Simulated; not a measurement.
# Ge2S2F2, r2SCAN: a self-consistent calculation at fixed positions

Program: an electronic-structure code (development build), plane waves with its own PAW datasets. The cell is a known structure type with other elements put in, then strained and with its atoms displaced. It was generated, and needn't be a real material.

## Input

Lengths are in Å, energies in eV and positions fractional. Keys for the starting density, mixing and convergence are left out.

```yaml
crystal:
  lattice:
    - [2.669853, 2.770248, -0.058998]
    - [2.727582, -2.826933, -0.01084]
    - [1.643519, 0.039238, -6.662186]
  atoms:
    - { symbol: Ge, position: [0.320983, 0.295438, 0.786267] }
    - { symbol: Ge, position: [0.706512, 0.691493, 0.196139] }
    - { symbol: S, position: [0.88213, 0.848128, 0.631805] }
    - { symbol: S, position: [0.081002, 0.14453, 0.388129] }
    - { symbol: F, position: [0.26216, 0.76173, 0.004745] }
    - { symbol: F, position: [0.764142, 0.246258, 0.024113] }
kpoints:
  mp_grid: { grid: [5, 5, 3], shift: [0.0, 0.5, 0.0] }
magnetization:
  spin_polarized: false
scf:
  occupations: { method: fermi_dirac }
  lower_state_search: "off"
hamiltonian:
  pseudopotentials: { kind: paw }
  xc: r2scan
basis:
  ecutwfc: 500
```

## Result

- Free energy: -12035.7995 eV per cell, -2005.9666 eV per atom (its zero depends on the PAW datasets)
- Energy extrapolated to zero smearing: -12035.7977 eV per cell
- Valence electrons: 54
- k-points at the start of the run: 38
- Spin: not polarised

Electrons near each atom are the smooth valence density's integral over a sphere (radii in Å: Ge 1.40, S 1.32, F 0.96). The spheres may overlap, only waves up to 11 Å⁻¹ are summed, and the values aren't ionic charges.

| Atom | Electrons |
|---|---|
| Ge 1 | 12.23 |
| Ge 2 | 12.31 |
| S 3 | 5.64 |
| S 4 | 5.64 |
| F 5 | 6.69 |
| F 6 | 6.69 |

Long-wave Fourier components of the smooth valence density, as its integral over the cell times exp(-iG·r), in electrons:

| h k l | d, Å | Re | Im |
|---|---|---|---|
| 0 0 1 | 6.640 | 12.9 | -0.38 |
| 0 1 0 | 3.865 | -1.92 | -0.21 |
| 1 0 0 | 3.772 | -1.69 | 1.30 |
| 0 1 1 | 3.627 | 10.3 | 1.91 |
| 1 0 1 | 3.593 | 10.8 | -1.00 |
| 0 0 2 | 3.320 | -5.59 | -3.88 |
| 0 1 -1 | 3.112 | -17.3 | 0.43 |
| 1 0 -1 | 3.037 | -20.4 | 2.49 |
| 1 -1 0 | 2.798 | 11.8 | -1.31 |
| 1 0 2 | 2.773 | 18.6 | -0.04 |
| 0 1 2 | 2.769 | 16.8 | 1.87 |
| 1 1 1 | 2.670 | -7.55 | -2.36 |
| 1 1 0 | 2.611 | -3.41 | -0.51 |
| 1 -1 1 | 2.595 | -6.35 | 1.01 |

This state isn't known to be the ground state.
